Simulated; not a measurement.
# Pd12Hf4, a composed functional: a self-consistent calculation at fixed positions

Program: an electronic-structure code (development build), plane waves with its own PAW datasets. The cell is a known structure type with other elements put in, at an estimated volume. It was generated, and needn't be a real material.

## Input

Lengths are in Å, energies in eV and positions fractional. Keys for the starting density, mixing and convergence are left out.

```yaml
crystal:
  lattice:
    - [5.48457193, 0.0, 0.0]
    - [-2.74228646, 4.74977983, 0.0]
    - [0.0, 0.0, 8.96059927]
  atoms:
    - { symbol: Pd, position: [0.5, 0.0, 0.0] }
    - { symbol: Pd, position: [0.5, 0.5, 0.5] }
    - { symbol: Pd, position: [0.0, 0.5, 0.0] }
    - { symbol: Pd, position: [0.5, 0.0, 0.5] }
    - { symbol: Pd, position: [0.5, 0.5, 0.0] }
    - { symbol: Pd, position: [0.0, 0.5, 0.5] }
    - { symbol: Hf, position: [0.3333, 0.6667, 0.25] }
    - { symbol: Hf, position: [0.6666, 0.3333, 0.75] }
    - { symbol: Hf, position: [0.0, 0.0, 0.0] }
    - { symbol: Hf, position: [0.0, 0.0, 0.5] }
    - { symbol: Pd, position: [0.833, 0.666, 0.25] }
    - { symbol: Pd, position: [0.167, 0.833, 0.75] }
    - { symbol: Pd, position: [0.334, 0.167, 0.25] }
    - { symbol: Pd, position: [0.167, 0.334, 0.75] }
    - { symbol: Pd, position: [0.833, 0.167, 0.25] }
    - { symbol: Pd, position: [0.666, 0.833, 0.75] }
kpoints:
  mp_grid: { grid: [4, 4, 2], shift: [0.0, 0.0, 0.5] }
magnetization:
  spin_polarized: false
scf:
  occupations: { method: cold, width: 0.0346 }
  lower_state_search: "off"
hamiltonian:
  pseudopotentials: { kind: paw }
  xc: { exchange: { b88: 0.73, rpw86: 0.27 }, correlation: pbe }
basis:
  ecutwfc: 420
```

## Result

- Free energy: -147052.2358 eV per cell, -9190.7647 eV per atom (its zero depends on the PAW datasets)
- Energy extrapolated to zero smearing: -147052.2344 eV per cell
- Valence electrons: 320
- k-points at the start of the run: 7
- Spin: not polarised

Electrons near each atom are the smooth valence density's integral over a sphere (radii in Å: Pd 1.40, Hf 1.40). The spheres may overlap, only waves up to 11 Å⁻¹ are summed, and the values aren't ionic charges.

| Atom | Electrons |
|---|---|
| Pd 1 | 17.66 |
| Pd 2 | 17.66 |
| Pd 3 | 17.66 |
| Pd 4 | 17.66 |
| Pd 5 | 17.66 |
| Pd 6 | 17.66 |
| Hf 7 | 24.21 |
| Hf 8 | 24.21 |
| Hf 9 | 24.22 |
| Hf 10 | 24.22 |
| Pd 11 | 17.66 |
| Pd 12 | 17.66 |
| Pd 13 | 17.66 |
| Pd 14 | 17.66 |
| Pd 15 | 17.66 |
| Pd 16 | 17.66 |

Long-wave Fourier components of the smooth valence density, as its integral over the cell times exp(-iG·r), in electrons:

| h k l | d, Å | Re | Im |
|---|---|---|---|
| 0 1 0 | 4.750 | 6.53 | 0.00 |
| 1 0 0 | 4.750 | 6.52 | -0.01 |
| 1 -1 0 | 4.750 | 6.52 | -0.01 |
| 0 1 1 | 4.197 | 11.0 | 0.00 |
| 0 1 -1 | 4.197 | -11.0 | 0.00 |
| 1 0 1 | 4.197 | -11.0 | -0.01 |
| 1 0 -1 | 4.197 | 11.0 | 0.01 |
| 1 -1 1 | 4.197 | 11.0 | 0.01 |
| 1 -1 -1 | 4.197 | -11.0 | -0.01 |
| 0 1 2 | 3.259 | 17.8 | 0.00 |
| 0 1 -2 | 3.259 | 17.8 | 0.00 |
| 1 0 2 | 3.259 | 17.8 | 0.01 |
| 1 0 -2 | 3.259 | 17.8 | 0.01 |
| 1 -1 2 | 3.259 | 17.8 | 0.01 |

This state isn't known to be the ground state.
